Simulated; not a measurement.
# H6Rb2Ir2, PBE0: a self-consistent calculation at fixed positions

Program: an electronic-structure code (development build), plane waves with its own PAW datasets. The cell is a known structure type with other elements put in, at an estimated volume. It was generated, and needn't be a real material.

## Input

Lengths are in Å, energies in eV and positions fractional. Keys for the starting density, mixing and convergence are left out.

```yaml
crystal:
  lattice:
    - [5.284266, 0.0, 0.0]
    - [0.0, 6.154108, 0.0]
    - [-2.509334, 0.0, 7.736723]
  atoms:
    - { symbol: H, position: [0.907, 0.25, 0.6392] }
    - { symbol: H, position: [0.093, 0.75, 0.3608] }
    - { symbol: Rb, position: [0.1822, 0.75, 0.769] }
    - { symbol: Rb, position: [0.8178, 0.25, 0.231] }
    - { symbol: H, position: [0.6969, 0.4513, 0.8276] }
    - { symbol: H, position: [0.3031, 0.9513, 0.1724] }
    - { symbol: H, position: [0.3031, 0.5487, 0.1724] }
    - { symbol: H, position: [0.6969, 0.0487, 0.8276] }
    - { symbol: Ir, position: [0.761, 0.25, 0.7614] }
    - { symbol: Ir, position: [0.239, 0.75, 0.2386] }
kpoints:
  mp_grid: { grid: [2, 2, 2], shift: [0, 0, 0] }
magnetization:
  spin_polarized: false
scf:
  occupations: { method: fermi_dirac }
hamiltonian:
  pseudopotentials: { kind: paw }
  xc: pbe0
basis:
  ecutwfc: 420
```

## Result

The hybrid ran on the mesh above. Its free energy and density were then corrected to a 4×3×3 mesh, by adding the change that a PBE run showed between the two meshes.

- Free energy: -30495.8597 eV per cell, -3049.5860 eV per atom (its zero depends on the PAW datasets)
- Valence electrons: 58
- k-points at the start of the run: 8
- Spin: not polarised

Electrons near each atom are the smooth valence density's integral over a sphere (radii in Å: H 0.66, Rb 1.40, Ir 1.40). The spheres may overlap, only waves up to 11 Å⁻¹ are summed, and the values aren't ionic charges.

| Atom | Electrons |
|---|---|
| H 1 | 0.86 |
| H 2 | 0.86 |
| Rb 3 | 7.43 |
| Rb 4 | 7.43 |
| H 5 | 0.86 |
| H 6 | 0.86 |
| H 7 | 0.86 |
| H 8 | 0.86 |
| Ir 9 | 16.58 |
| Ir 10 | 16.58 |

Long-wave Fourier components of the smooth valence density, as its integral over the cell times exp(-iG·r), in electrons:

| h k l | d, Å | Re | Im |
|---|---|---|---|
| 0 0 1 | 7.737 | 4.68 | 0.00 |
| 1 0 0 | 5.027 | 7.60 | 0.00 |
| 1 0 -1 | 4.974 | 19.1 | 0.00 |
| 0 1 1 | 4.816 | 17.2 | 0.00 |
| 0 1 -1 | 4.816 | -17.2 | 0.00 |
| 1 1 0 | 3.893 | 36.0 | 0.00 |
| 1 -1 0 | 3.893 | -36.0 | 0.00 |
| 1 1 -1 | 3.868 | 4.72 | 0.00 |
| 1 -1 -1 | 3.868 | -4.72 | 0.00 |
| 0 0 2 | 3.868 | -36.6 | 0.00 |
| 1 0 1 | 3.723 | -17.4 | 0.00 |
| 1 0 -2 | 3.659 | -2.59 | 0.00 |
| 0 1 2 | 3.275 | 0.21 | 0.00 |
| 0 1 -2 | 3.275 | -0.21 | 0.00 |

This state isn't known to be the ground state.
